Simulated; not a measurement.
# Ga2Tm, ωPBEh: a self-consistent calculation at fixed positions

Program: an electronic-structure code (development build), plane waves with its own PAW datasets. The cell is a known structure type with other elements put in, at an estimated volume. It was generated, and needn't be a real material.

## Input

Lengths are in Å, energies in eV and positions fractional. Keys for the starting density, mixing and convergence are left out.

```yaml
crystal:
  lattice:
    - [1.923715, 3.331966, 0.0]
    - [-1.923715, 3.331966, 0.0]
    - [0.0, 0.0, 4.426203]
  atoms:
    - { symbol: Ga, position: [0.3333, 0.3334, 0.5] }
    - { symbol: Ga, position: [0.6666, 0.6667, 0.5] }
    - { symbol: Tm, position: [0.0, 0.0, 0.0] }
kpoints:
  mp_grid: { grid: [3, 3, 2], shift: [0, 0, 0] }
magnetization:
  spin_polarized: false
scf:
  occupations: { method: fermi_dirac }
hamiltonian:
  pseudopotentials: { kind: paw }
  xc: wpbeh
basis:
  ecutwfc: 420
```

## Result

The hybrid ran on the mesh above. Its free energy and density were then corrected to a 5×5×4 mesh, by adding the change that a PBE run showed between the two meshes.

- Free energy: -20468.2348 eV per cell, -6822.7449 eV per atom (its zero depends on the PAW datasets)
- Valence electrons: 49
- k-points at the start of the run: 8
- Spin: not polarised

Electrons near each atom are the smooth valence density's integral over a sphere (radii in Å: Ga 1.40, Tm 1.40). The spheres may overlap, only waves up to 11 Å⁻¹ are summed, and the values aren't ionic charges.

| Atom | Electrons |
|---|---|
| Ga 1 | 12.73 |
| Ga 2 | 12.73 |
| Tm 3 | 20.80 |

Long-wave Fourier components of the smooth valence density, as the integral over the cell of the density times exp(-iG·r), in electrons:

| h k l | d, Å | Re | Im |
|---|---|---|---|
| 0 0 1 | 4.426 | -2.91 | 0.00 |
| 0 1 0 | 3.332 | 6.85 | 0.00 |
| 1 0 0 | 3.332 | 6.85 | 0.00 |
| 1 1 0 | 3.332 | 6.86 | 0.00 |
| 0 1 1 | 2.662 | 23.0 | 0.00 |
| 0 1 -1 | 2.662 | 23.0 | 0.00 |
| 1 0 1 | 2.662 | 23.0 | 0.00 |
| 1 0 -1 | 2.662 | 23.0 | 0.00 |
| 1 1 1 | 2.662 | 23.0 | 0.00 |
| 1 1 -1 | 2.662 | 23.0 | 0.00 |
| 0 0 2 | 2.213 | 27.4 | 0.00 |
| 1 -1 0 | 1.924 | 24.4 | 0.01 |
| 1 2 0 | 1.924 | 24.4 | 0.00 |
| 2 1 0 | 1.924 | 24.4 | 0.00 |

A later search on this cell and these settings reached a state 152 meV per atom lower, so the state above isn't the ground state. Spin polarisation was switched off, and a magnetic state may lie much lower.
